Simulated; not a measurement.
# O8Sn2Hg4, a composed functional: a self-consistent calculation at fixed positions

Program: an electronic-structure code (development build), plane waves with its own PAW datasets. The cell is a known structure type with other elements put in, then strained and with its atoms displaced. It was generated, and needn't be a real material.

## Input

Lengths are in Å, energies in eV and positions fractional. Keys for the starting density, mixing and convergence are left out.

```yaml
crystal:
  lattice:
    - [-3.226288, 5.470003, -0.039332]
    - [3.299394, 0.002925, 5.9597]
    - [3.400482, 5.578554, -0.055419]
  atoms:
    - { symbol: O, position: [0.290543, 0.078781, 0.175305] }
    - { symbol: O, position: [0.798697, 0.081989, 0.247137] }
    - { symbol: O, position: [0.229809, 0.414945, 0.801636] }
    - { symbol: O, position: [0.1756, 0.419434, 0.293307] }
    - { symbol: O, position: [0.704617, 0.913633, 0.830061] }
    - { symbol: O, position: [0.199547, 0.910605, 0.761297] }
    - { symbol: O, position: [0.752166, 0.57565, 0.209371] }
    - { symbol: O, position: [0.813711, 0.57308, 0.718297] }
    - { symbol: Sn, position: [0.115541, 0.246123, 0.138455] }
    - { symbol: Sn, position: [0.882174, 0.750853, 0.878223] }
    - { symbol: Hg, position: [0.441444, 0.250803, 0.438988] }
    - { symbol: Hg, position: [0.807307, 0.256002, 0.788486] }
    - { symbol: Hg, position: [0.557028, 0.745884, 0.554642] }
    - { symbol: Hg, position: [0.204748, 0.75095, 0.192919] }
kpoints:
  mp_grid: { grid: [4, 3, 4], shift: [0.0, 0.5, 0.0] }
magnetization:
  spin_polarized: false
scf:
  occupations: { method: fermi_dirac }
  lower_state_search: "off"
hamiltonian:
  pseudopotentials: { kind: paw }
  xc:
    exchange: { pbe: { weight: 1.0, kappa: 0.804, mu: 0.1627 } }
    correlation: lda
basis:
  ecutwfc: 420
```

## Result

- Free energy: -71871.7392 eV per cell, -5133.6957 eV per atom (its zero depends on the PAW datasets)
- Energy extrapolated to zero smearing: -71871.7386 eV per cell
- Valence electrons: 156
- k-points at the start of the run: 26
- Spin: not polarised

Electrons near each atom are the smooth valence density's integral over a sphere (radii in Å: O 0.95, Sn 1.40, Hg 1.40). The spheres may overlap, only waves up to 11 Å⁻¹ are summed, and the values aren't ionic charges.

| Atom | Electrons |
|---|---|
| O 1 | 5.75 |
| O 2 | 5.84 |
| O 3 | 5.69 |
| O 4 | 5.76 |
| O 5 | 5.73 |
| O 6 | 5.85 |
| O 7 | 5.75 |
| O 8 | 5.72 |
| Sn 9 | 14.10 |
| Sn 10 | 14.11 |
| Hg 11 | 18.47 |
| Hg 12 | 18.52 |
| Hg 13 | 18.46 |
| Hg 14 | 18.51 |

Long-wave Fourier components of the smooth valence density, as its integral over the cell times exp(-iG·r), in electrons:

| h k l | d, Å | Re | Im |
|---|---|---|---|
| 0 1 0 | 5.967 | -1.13 | -0.06 |
| 1 0 1 | 5.521 | -1.93 | 0.10 |
| 0 0 1 | 5.215 | 0.03 | -0.93 |
| 0 1 1 | 5.164 | -1.52 | 1.50 |
| 1 -1 0 | 5.081 | 0.98 | 0.55 |
| 1 0 0 | 5.061 | 1.63 | -0.24 |
| 1 -1 1 | 4.088 | -13.5 | -2.56 |
| 1 1 1 | 4.019 | 13.4 | 0.81 |
| 1 -1 -1 | 3.312 | -1.53 | 0.08 |
| 0 1 -1 | 3.293 | 9.97 | 3.26 |
| 0 2 1 | 3.255 | -8.88 | 0.88 |
| 1 -2 0 | 3.251 | -8.11 | -0.15 |
| 1 1 0 | 3.236 | -7.70 | -2.73 |
| 1 0 2 | 3.161 | -47.8 | -0.84 |

This state isn't known to be the ground state.
